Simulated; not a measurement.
# SmNi2Sn2, PBE +U: a self-consistent calculation at fixed positions

Program: an electronic-structure code (development build), plane waves with its own PAW datasets. The cell is strained, with displaced atoms. It was generated, and needn't be a real material.

## Input

Lengths are in Å, energies in eV and positions fractional. Keys for the starting density, mixing and convergence are left out.

```yaml
crystal:
  lattice:
    - [0.135531, 4.472259, -0.094871]
    - [4.417794, 0.135531, -0.0566]
    - [2.341693, 2.412896, -5.071224]
  atoms:
    - { symbol: Sm, position: [0.95623, 0.981595, 0.031132] }
    - { symbol: Ni, position: [0.716145, 0.211115, 0.476404] }
    - { symbol: Ni, position: [0.24609, 0.78748, 0.468299] }
    - { symbol: Sn, position: [0.370729, 0.37846, 0.273379] }
    - { symbol: Sn, position: [0.64059, 0.676243, 0.736338] }
kpoints:
  mp_grid: { grid: [5, 5, 4], shift: [0.0, 0.5, 0.5] }
magnetization:
  spin_polarized: true
scf:
  occupations: { method: fermi_dirac }
hamiltonian:
  pseudopotentials: { kind: paw }
  xc: pbe
  hubbard:
    projectors: all-electron-ortho-atomic
    sites:
      - { species: Ni, l: d, u_eff: 5.64 }
      - { species: Sm, l: f, u_eff: 6.49 }
basis:
  ecutwfc: 420
```

## Result

- Free energy: -31967.5338 eV per cell, -6393.5068 eV per atom (its zero depends on the PAW datasets)
- Energy extrapolated to zero smearing: -31967.4849 eV per cell
- Valence electrons: 80
- k-points at the start of the run: 50
- Spin: collinear
- Total spin moment of the cell: about 6.2 μB

Electrons near each atom are the smooth valence density's integral over a sphere (radii in Å: Sm 1.40, Ni 1.38, Sn 1.40). The spheres may overlap, only waves up to 11 Å⁻¹ are summed, and the values aren't ionic charges. The spin moments are the program's own, from other spheres that don't overlap.

| Atom | Electrons | Spin moment, μB |
|---|---|---|
| Sm 1 | 13.85 | 5.85 |
| Ni 2 | 18.08 | 0.01 |
| Ni 3 | 17.91 | 0.01 |
| Sn 4 | 12.66 | 0.00 |
| Sn 5 | 12.58 | 0.00 |

Long-wave Fourier components of the smooth valence density, as its integral over the cell times exp(-iG·r), in electrons:

| h k l | d, Å | Re | Im |
|---|---|---|---|
| 0 0 1 | 4.991 | -22.4 | -7.98 |
| 1 0 1 | 4.139 | -0.36 | 2.41 |
| 0 1 1 | 4.071 | -9.86 | 0.92 |
| 1 0 0 | 4.012 | -5.54 | 3.13 |
| 0 1 0 | 3.999 | 6.57 | 3.34 |
| 1 1 1 | 3.236 | 0.14 | -10.2 |
| 1 -1 0 | 3.047 | -2.10 | 0.53 |
| 1 1 2 | 2.776 | 30.5 | 11.6 |
| 1 0 2 | 2.723 | 19.1 | -2.61 |
| 0 1 2 | 2.687 | 23.1 | -3.04 |
| 1 1 0 | 2.658 | 28.4 | 6.66 |
| 0 1 -1 | 2.626 | 13.0 | 1.73 |
| 1 0 -1 | 2.616 | 21.6 | 3.22 |
| 1 -1 1 | 2.615 | 28.9 | 6.55 |

This state isn't known to be the ground state. An open f shell has many self-consistent states, and a run often ends in a higher one.
